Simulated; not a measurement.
# H2BaGa2Fe2TiSn, r2SCAN: a self-consistent calculation at fixed positions

Program: an electronic-structure code (development build), plane waves with its own PAW datasets. The cell is a stack of two films. It was generated, and needn't be a real material.

## Input

Lengths are in Å, energies in eV and positions fractional. Keys for the starting density, mixing and convergence are left out.

```yaml
crystal:
  lattice:
    - [4.52067, -0.020933, 0.119294]
    - [-0.021812, 4.738815, -0.078012]
    - [0.208865, -0.131081, 8.029909]
  atoms:
    - { symbol: H, position: [0.761781, 0.465572, 0.286146] }
    - { symbol: H, position: [0.189378, 0.192575, 0.494107] }
    - { symbol: Ba, position: [0.184967, 0.347624, 0.089607] }
    - { symbol: Ga, position: [0.707121, 0.799831, 0.288337] }
    - { symbol: Ga, position: [0.227749, 0.88696, 0.441627] }
    - { symbol: Fe, position: [0.348249, 0.334909, 0.687588] }
    - { symbol: Fe, position: [0.85761, 0.832488, 0.708139] }
    - { symbol: Ti, position: [0.311998, 0.811556, 0.893769] }
    - { symbol: Sn, position: [0.814688, 0.316786, 0.8768] }
kpoints:
  mp_grid: { grid: [4, 4, 3], shift: [0.5, 0.0, 0.0] }
magnetization:
  spin_polarized: false
scf:
  occupations: { method: fermi_dirac }
  lower_state_search: "off"
hamiltonian:
  pseudopotentials: { kind: paw }
  xc: r2scan
basis:
  ecutwfc: 500
```

## Result

- Free energy: -31082.6013 eV per cell, -3453.6224 eV per atom (its zero depends on the PAW datasets)
- Energy extrapolated to zero smearing: -31082.4677 eV per cell
- Valence electrons: 96
- k-points at the start of the run: 24
- Spin: not polarised

Electrons near each atom are the smooth valence density's integral over a sphere (radii in Å: H 0.66, Ba 1.40, Ga 1.40, Fe 1.40, Ti 1.40, Sn 1.40). The spheres may overlap, only waves up to 11 Å⁻¹ are summed, and the values aren't ionic charges.

| Atom | Electrons |
|---|---|
| H 1 | 0.68 |
| H 2 | 0.73 |
| Ba 3 | 7.71 |
| Ga 4 | 12.06 |
| Ga 5 | 12.16 |
| Fe 6 | 15.32 |
| Fe 7 | 15.33 |
| Ti 8 | 10.73 |
| Sn 9 | 12.62 |

Long-wave Fourier components of the smooth valence density, as its integral over the cell times exp(-iG·r), in electrons:

| h k l | d, Å | Re | Im |
|---|---|---|---|
| 0 0 1 | 8.018 | -0.40 | 22.8 |
| 0 1 0 | 4.737 | 6.49 | 10.5 |
| 1 0 0 | 4.516 | 2.75 | -4.81 |
| 0 1 -1 | 4.138 | -20.9 | -6.33 |
| 1 0 1 | 4.026 | 4.74 | 8.06 |
| 0 1 1 | 4.022 | 0.09 | -14.7 |
| 0 0 2 | 4.009 | -17.7 | 10.5 |
| 1 0 -1 | 3.850 | -1.37 | 2.85 |
| 1 -1 0 | 3.282 | 12.6 | -3.10 |
| 1 1 0 | 3.256 | -4.39 | 4.02 |
| 0 1 -2 | 3.110 | 14.0 | -13.6 |
| 1 -1 1 | 3.103 | -9.55 | 14.5 |
| 1 0 2 | 3.079 | -2.34 | -19.5 |
| 1 1 1 | 3.033 | -10.4 | -1.45 |

This state isn't known to be the ground state.
